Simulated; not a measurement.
# S8EuNb6, r2SCAN: a self-consistent calculation at fixed positions

Program: an electronic-structure code (development build), plane waves with its own PAW datasets. The cell is a known structure type with other elements put in, at an estimated volume. It was generated, and needn't be a real material.

## Input

Lengths are in Å, energies in eV and positions fractional. Keys for the starting density, mixing and convergence are left out.

```yaml
crystal:
  lattice:
    - [6.609419, 0.0, 0.0]
    - [0.123311, 6.608269, 0.0]
    - [0.123311, 0.121031, 6.60716]
  atoms:
    - { symbol: S, position: [0.2447, 0.2447, 0.2447] }
    - { symbol: S, position: [0.7553, 0.7553, 0.7553] }
    - { symbol: Eu, position: [0.0, 0.0, 0.0] }
    - { symbol: S, position: [0.3822, 0.1251, 0.7436] }
    - { symbol: S, position: [0.7436, 0.3822, 0.1251] }
    - { symbol: S, position: [0.1251, 0.7436, 0.3822] }
    - { symbol: S, position: [0.6178, 0.8749, 0.2564] }
    - { symbol: S, position: [0.2564, 0.6178, 0.8749] }
    - { symbol: S, position: [0.8749, 0.2564, 0.6178] }
    - { symbol: Nb, position: [0.22863, 0.41817, 0.56278] }
    - { symbol: Nb, position: [0.56278, 0.22863, 0.41817] }
    - { symbol: Nb, position: [0.41817, 0.56278, 0.22863] }
    - { symbol: Nb, position: [0.77137, 0.58183, 0.43722] }
    - { symbol: Nb, position: [0.43722, 0.77137, 0.58183] }
    - { symbol: Nb, position: [0.58183, 0.43722, 0.77137] }
kpoints:
  mp_grid: { grid: [3, 3, 3], shift: [0.0, 0.0, 0.0] }
magnetization:
  spin_polarized: false
scf:
  occupations: { method: fermi_dirac }
  lower_state_search: standard
hamiltonian:
  pseudopotentials: { kind: paw }
  xc: r2scan
basis:
  ecutwfc: 500
```

## Result

- Free energy: -43418.1288 eV per cell, -2894.5419 eV per atom (its zero depends on the PAW datasets)
- Energy extrapolated to zero smearing: -43417.9125 eV per cell
- Valence electrons: 143
- k-points at the start of the run: 6
- Spin: not polarised

Electrons near each atom are the smooth valence density's integral over a sphere (radii in Å: S 1.32, Eu 1.40, Nb 1.40). The spheres may overlap, only waves up to 11 Å⁻¹ are summed, and the values aren't ionic charges.

| Atom | Electrons |
|---|---|
| S 1 | 5.64 |
| S 2 | 5.64 |
| Eu 3 | 14.59 |
| S 4 | 5.57 |
| S 5 | 5.57 |
| S 6 | 5.57 |
| S 7 | 5.57 |
| S 8 | 5.57 |
| S 9 | 5.57 |
| Nb 10 | 11.78 |
| Nb 11 | 11.78 |
| Nb 12 | 11.78 |
| Nb 13 | 11.78 |
| Nb 14 | 11.78 |
| Nb 15 | 11.78 |

Long-wave Fourier components of the smooth valence density, as its integral over the cell times exp(-iG·r), in electrons:

| h k l | d, Å | Re | Im |
|---|---|---|---|
| 0 0 1 | 6.607 | -23.0 | 0.00 |
| 0 1 0 | 6.607 | -23.0 | 0.00 |
| 1 0 0 | 6.607 | -23.0 | 0.00 |
| 0 1 1 | 4.715 | 20.2 | 0.00 |
| 1 0 1 | 4.715 | 20.2 | 0.00 |
| 1 1 0 | 4.715 | 20.2 | 0.00 |
| 0 1 -1 | 4.630 | 18.7 | 0.00 |
| 1 0 -1 | 4.630 | 18.7 | 0.00 |
| 1 -1 0 | 4.630 | 18.7 | 0.00 |
| 1 1 1 | 3.886 | 23.2 | 0.00 |
| 1 1 -1 | 3.792 | 14.9 | 0.00 |
| 1 -1 1 | 3.792 | 14.9 | 0.00 |
| 1 -1 -1 | 3.792 | 14.9 | 0.00 |
| 0 0 2 | 3.304 | 2.71 | 0.00 |

This state isn't known to be the ground state.
